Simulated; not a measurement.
# PbCo2, r2SCAN: a self-consistent calculation at fixed positions

Program: an electronic-structure code (development build), plane waves with its own PAW datasets. The cell is a known structure type with other elements put in, at an estimated volume. It was generated, and needn't be a real material.

## Input

Lengths are in Å, energies in eV and positions fractional. Keys for the starting density, mixing and convergence are left out.

```yaml
crystal:
  lattice:
    - [3.477223, 0.0, 0.0]
    - [-1.738611, 3.011366, 0.0]
    - [0.0, 0.0, 5.13629]
  atoms:
    - { symbol: Pb, position: [0.0, 0.0, 0.0] }
    - { symbol: Co, position: [0.3333, 0.6667, 0.2] }
    - { symbol: Co, position: [0.6667, 0.3333, 0.8] }
kpoints:
  mp_grid: { grid: [6, 6, 4], shift: [0.0, 0.0, 0.5] }
magnetization:
  spin_polarized: false
scf:
  occupations: { method: cold, width: 0.0114 }
  lower_state_search: "off"
hamiltonian:
  pseudopotentials: { kind: paw }
  xc: r2scan
basis:
  ecutwfc: 500
```

## Result

- Free energy: -22175.9720 eV per cell, -7391.9907 eV per atom (its zero depends on the PAW datasets)
- Energy extrapolated to zero smearing: -22175.9720 eV per cell
- Valence electrons: 48
- k-points at the start of the run: 42
- Spin: not polarised

Electrons near each atom are the smooth valence density's integral over a sphere (radii in Å: Pb 1.40, Co 1.39). The spheres may overlap, only waves up to 11 Å⁻¹ are summed, and the values aren't ionic charges.

| Atom | Electrons |
|---|---|
| Pb 1 | 13.12 |
| Co 2 | 17.10 |
| Co 3 | 17.10 |

Long-wave Fourier components of the smooth valence density, as its integral over the cell times exp(-iG·r), in electrons:

| h k l | d, Å | Re | Im |
|---|---|---|---|
| 0 0 1 | 5.136 | 20.5 | 0.00 |
| 0 1 0 | 3.011 | -5.13 | 0.00 |
| 1 0 0 | 3.011 | -5.13 | 0.00 |
| 1 -1 0 | 3.011 | -5.14 | 0.00 |
| 0 1 1 | 2.598 | 21.8 | 0.00 |
| 0 1 -1 | 2.598 | -16.6 | 0.00 |
| 1 0 1 | 2.598 | -16.6 | 0.00 |
| 1 0 -1 | 2.598 | 21.8 | 0.00 |
| 1 -1 1 | 2.598 | 21.8 | 0.00 |
| 1 -1 -1 | 2.598 | -16.6 | 0.00 |
| 0 0 2 | 2.568 | -12.4 | 0.00 |
| 1 0 2 | 1.954 | 1.91 | 0.00 |
| 1 0 -2 | 1.954 | 21.5 | 0.00 |
| 0 1 2 | 1.954 | 21.5 | 0.00 |

This state isn't known to be the ground state.
